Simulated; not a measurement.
# Ru2Ce2Si2, r2SCAN: a self-consistent calculation at fixed positions

Program: an electronic-structure code (development build), plane waves with its own PAW datasets. The cell is strained, with displaced atoms. It was generated, and needn't be a real material.

## Input

Lengths are in Å, energies in eV and positions fractional. Keys for the starting density, mixing and convergence are left out.

```yaml
crystal:
  lattice:
    - [4.250463, 0.066089, -0.007935]
    - [0.066089, 4.206269, -0.007034]
    - [-0.013034, -0.011554, 6.955385]
  atoms:
    - { symbol: Ru, position: [0.750742, 0.273027, 0.994018] }
    - { symbol: Ru, position: [0.209267, 0.776174, 0.993123] }
    - { symbol: Ce, position: [0.25056, 0.272125, 0.649177] }
    - { symbol: Ce, position: [0.76402, 0.760918, 0.295013] }
    - { symbol: Si, position: [0.211571, 0.219238, 0.172799] }
    - { symbol: Si, position: [0.783061, 0.766088, 0.811372] }
kpoints:
  mp_grid: { grid: [4, 4, 3], shift: [0.0, 0.5, 0.0] }
magnetization:
  spin_polarized: false
scf:
  occupations: { method: fermi_dirac, width: 0.0119 }
  lower_state_search: standard
hamiltonian:
  pseudopotentials: { kind: paw }
  xc: r2scan
basis:
  ecutwfc: 500
```

## Result

- Free energy: -26242.5412 eV per cell, -4373.7569 eV per atom (its zero depends on the PAW datasets)
- Energy extrapolated to zero smearing: -26242.5390 eV per cell
- Valence electrons: 64
- k-points at the start of the run: 24
- Spin: not polarised

Electrons near each atom are the smooth valence density's integral over a sphere (radii in Å: Ru 1.40, Ce 1.40, Si 1.40). The spheres may overlap, only waves up to 11 Å⁻¹ are summed, and the values aren't ionic charges.

| Atom | Electrons |
|---|---|
| Ru 1 | 15.42 |
| Ru 2 | 15.54 |
| Ce 3 | 9.27 |
| Ce 4 | 9.40 |
| Si 5 | 3.89 |
| Si 6 | 3.81 |

Long-wave Fourier components of the smooth valence density, as its integral over the cell times exp(-iG·r), in electrons:

| h k l | d, Å | Re | Im |
|---|---|---|---|
| 0 0 1 | 6.955 | 23.2 | -0.22 |
| 1 0 0 | 4.249 | 4.87 | 0.42 |
| 0 1 0 | 4.205 | 0.41 | 0.06 |
| 1 0 -1 | 3.632 | -4.50 | 2.57 |
| 1 0 1 | 3.620 | 10.7 | 1.66 |
| 0 1 -1 | 3.603 | -6.56 | 2.86 |
| 0 1 1 | 3.593 | 8.15 | 0.47 |
| 0 0 2 | 3.478 | 13.0 | -0.90 |
| 1 1 0 | 3.037 | 8.29 | 0.64 |
| 1 -1 0 | 2.943 | -7.40 | -4.85 |
| 1 1 -1 | 2.788 | 21.1 | -2.32 |
| 1 1 1 | 2.778 | 20.1 | 0.17 |
| 1 -1 -1 | 2.711 | -19.1 | -3.89 |
| 1 -1 1 | 2.710 | -19.4 | -6.41 |

This state isn't known to be the ground state.
